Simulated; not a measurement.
# O2Y2S, a composed functional: a self-consistent calculation at fixed positions

Program: an electronic-structure code (development build), plane waves with its own PAW datasets. The cell is a known structure type with other elements put in, at an estimated volume. It was generated, and needn't be a real material.

## Input

Lengths are in Å, energies in eV and positions fractional. Keys for the starting density, mixing and convergence are left out.

```yaml
crystal:
  lattice:
    - [1.871741, 3.241947, 0.0]
    - [-1.871741, 3.241947, 0.0]
    - [0.0, 0.0, 6.477944]
  atoms:
    - { symbol: O, position: [0.3333, 0.3334, 0.372] }
    - { symbol: O, position: [0.6667, 0.6666, 0.628] }
    - { symbol: "Y", position: [0.6667, 0.6666, 0.268] }
    - { symbol: "Y", position: [0.3333, 0.3334, 0.732] }
    - { symbol: S, position: [0.0, 0.0, 0.0] }
kpoints:
  mp_grid: { grid: [6, 6, 3], shift: [0.0, 0.0, 0.5] }
magnetization:
  spin_polarized: false
scf:
  occupations: { method: fermi_dirac, width: 0.0141 }
  lower_state_search: "off"
hamiltonian:
  pseudopotentials: { kind: paw }
  xc: { exchange: { slater: 0.52, b88: 0.48 }, correlation: vwn5 }
basis:
  ecutwfc: 420
```

## Result

- Free energy: -9683.4583 eV per cell, -1936.6917 eV per atom (its zero depends on the PAW datasets)
- Energy extrapolated to zero smearing: -9683.4583 eV per cell
- Valence electrons: 40
- k-points at the start of the run: 34
- Spin: not polarised

Electrons near each atom are the smooth valence density's integral over a sphere (radii in Å: O 0.95, Y 1.40, S 1.32). The spheres may overlap, only waves up to 11 Å⁻¹ are summed, and the values aren't ionic charges.

| Atom | Electrons |
|---|---|
| O 1 | 5.73 |
| O 2 | 5.73 |
| Y 3 | 9.03 |
| Y 4 | 9.03 |
| S 5 | 5.58 |

Long-wave Fourier components of the smooth valence density, as its integral over the cell times exp(-iG·r), in electrons:

| h k l | d, Å | Re | Im |
|---|---|---|---|
| 0 0 1 | 6.478 | -4.88 | 0.00 |
| 0 1 0 | 3.242 | -7.52 | 0.00 |
| 1 0 0 | 3.242 | -7.51 | 0.00 |
| 1 1 0 | 3.242 | -7.51 | 0.00 |
| 0 0 2 | 3.239 | -8.48 | 0.00 |
| 0 1 1 | 2.899 | 9.44 | 0.00 |
| 0 1 -1 | 2.899 | 3.16 | 0.00 |
| 1 0 1 | 2.899 | 9.44 | 0.00 |
| 1 0 -1 | 2.899 | 3.16 | 0.00 |
| 1 1 1 | 2.899 | 3.16 | 0.00 |
| 1 1 -1 | 2.899 | 9.44 | 0.00 |
| 0 1 2 | 2.291 | 10.0 | 0.00 |
| 0 1 -2 | 2.291 | 0.32 | 0.00 |
| 1 0 2 | 2.291 | 10.0 | 0.00 |

This state isn't known to be the ground state.
